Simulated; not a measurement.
# Bi2Cd2I2Se4, PBE: a self-consistent calculation at fixed positions

Program: an electronic-structure code (development build), plane waves with its own PAW datasets. The cell is strained, with displaced atoms. It was generated, and needn't be a real material.

## Input

Lengths are in Å, energies in eV and positions fractional. Keys for the starting density, mixing and convergence are left out.

```yaml
crystal:
  lattice:
    - [-0.001115, 4.27035, 0.004811]
    - [6.993758, -2.136991, 0.012998]
    - [0.137315, -0.011739, -10.373537]
  atoms:
    - { symbol: Bi, position: [0.31361, 0.575029, 0.319204] }
    - { symbol: Bi, position: [0.705805, 0.426055, 0.720041] }
    - { symbol: Cd, position: [0.004822, 0.00207, 0.49767] }
    - { symbol: Cd, position: [0.033241, 0.983237, 0.004915] }
    - { symbol: I, position: [0.401359, 0.724599, 0.926267] }
    - { symbol: I, position: [0.629691, 0.279917, 0.063265] }
    - { symbol: Se, position: [0.91907, 0.827674, 0.26017] }
    - { symbol: Se, position: [0.058347, 0.169949, 0.735238] }
    - { symbol: Se, position: [0.356271, 0.700725, 0.562087] }
    - { symbol: Se, position: [0.629705, 0.306788, 0.434604] }
kpoints:
  mp_grid: { grid: [5, 3, 2], shift: [0.5, 0.0, 0.5] }
magnetization:
  spin_polarized: false
scf:
  occupations: { method: fermi_dirac }
  lower_state_search: "off"
hamiltonian:
  pseudopotentials: { kind: paw }
  xc: pbe
basis:
  ecutwfc: 420
```

## Result

- Free energy: -78208.2989 eV per cell, -7820.8299 eV per atom (its zero depends on the PAW datasets)
- Energy extrapolated to zero smearing: -78208.2986 eV per cell
- Valence electrons: 168
- k-points at the start of the run: 15
- Spin: not polarised

Electrons near each atom are the smooth valence density's integral over a sphere (radii in Å: Bi 1.40, Cd 1.40, I 1.40, Se 1.40). The spheres may overlap, only waves up to 11 Å⁻¹ are summed, and the values aren't ionic charges.

| Atom | Electrons |
|---|---|
| Bi 1 | 12.68 |
| Bi 2 | 12.59 |
| Cd 3 | 18.54 |
| Cd 4 | 18.57 |
| I 5 | 15.10 |
| I 6 | 15.07 |
| Se 7 | 14.98 |
| Se 8 | 14.97 |
| Se 9 | 14.93 |
| Se 10 | 14.87 |

Long-wave Fourier components of the smooth valence density, as its integral over the cell times exp(-iG·r), in electrons:

| h k l | d, Å | Re | Im |
|---|---|---|---|
| 0 0 1 | 10.374 | -10.0 | 0.77 |
| 0 1 0 | 6.993 | 12.5 | 2.16 |
| 0 1 1 | 5.828 | 22.4 | -0.65 |
| 0 1 -1 | 5.769 | -3.48 | 1.59 |
| 0 0 2 | 5.187 | 26.2 | 4.85 |
| 0 1 2 | 4.188 | 15.2 | -3.15 |
| 0 1 -2 | 4.144 | 35.2 | 6.70 |
| 1 -1 0 | 4.085 | 22.9 | -3.46 |
| 1 0 0 | 4.084 | 12.0 | -0.60 |
| 1 -1 -1 | 3.808 | 12.2 | -2.83 |
| 1 0 1 | 3.801 | 5.48 | 2.01 |
| 1 0 -1 | 3.798 | -8.57 | 1.77 |
| 1 -1 1 | 3.794 | -15.3 | -8.52 |
| 0 2 0 | 3.496 | -13.5 | 3.92 |

This state isn't known to be the ground state.
